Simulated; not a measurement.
# Re2Ga2Si2, PBE: a self-consistent calculation at fixed positions

Program: an electronic-structure code (development build), plane waves with its own PAW datasets. The cell is strained, with displaced atoms. It was generated, and needn't be a real material.

## Input

Lengths are in Å, energies in eV and positions fractional. Keys for the starting density, mixing and convergence are left out.

```yaml
crystal:
  lattice:
    - [3.139949, 0.047774, -0.080147]
    - [0.047774, 3.109585, 0.007206]
    - [-0.202085, 0.01817, 8.148681]
  atoms:
    - { symbol: Re, position: [0.813572, 0.77889, 0.734475] }
    - { symbol: Re, position: [0.235668, 0.309485, 0.257541] }
    - { symbol: Ga, position: [0.247005, 0.257537, 0.902126] }
    - { symbol: Ga, position: [0.728757, 0.726165, 0.08167] }
    - { symbol: Si, position: [0.759599, 0.676304, 0.389764] }
    - { symbol: Si, position: [0.279352, 0.210116, 0.582689] }
kpoints:
  mp_grid: { grid: [6, 6, 3], shift: [0.5, 0.5, 0.5] }
magnetization:
  spin_polarized: false
scf:
  occupations: { method: fermi_dirac }
  lower_state_search: "off"
hamiltonian:
  pseudopotentials: { kind: paw }
  xc: pbe
basis:
  ecutwfc: 420
```

## Result

- Free energy: -30573.3558 eV per cell, -5095.5593 eV per atom (its zero depends on the PAW datasets)
- Energy extrapolated to zero smearing: -30573.3532 eV per cell
- Valence electrons: 64
- k-points at the start of the run: 54
- Spin: not polarised

Electrons near each atom are the smooth valence density's integral over a sphere (radii in Å: Re 1.40, Ga 1.40, Si 1.40). The spheres may overlap, only waves up to 11 Å⁻¹ are summed, and the values aren't ionic charges.

| Atom | Electrons |
|---|---|
| Re 1 | 14.05 |
| Re 2 | 14.25 |
| Ga 3 | 12.71 |
| Ga 4 | 12.67 |
| Si 5 | 4.31 |
| Si 6 | 3.96 |

Long-wave Fourier components of the smooth valence density, as its integral over the cell times exp(-iG·r), in electrons:

| h k l | d, Å | Re | Im |
|---|---|---|---|
| 0 0 1 | 8.141 | 13.1 | 0.53 |
| 0 0 2 | 4.070 | -10.9 | 0.12 |
| 1 0 0 | 3.136 | 3.02 | -0.75 |
| 0 1 0 | 3.108 | -3.73 | 0.29 |
| 1 0 -1 | 2.977 | 3.79 | -2.86 |
| 0 1 1 | 2.909 | -6.13 | 5.50 |
| 0 1 -1 | 2.898 | 3.35 | -5.17 |
| 1 0 1 | 2.878 | -5.74 | 3.09 |
| 0 0 3 | 2.714 | 1.62 | 0.06 |
| 1 0 -2 | 2.547 | -19.3 | 1.12 |
| 0 1 2 | 2.477 | 16.0 | 0.84 |
| 0 1 -2 | 2.464 | -14.9 | 1.23 |
| 1 0 2 | 2.426 | 11.7 | 2.60 |
| 1 1 0 | 2.242 | -25.3 | 2.60 |

This state isn't known to be the ground state.
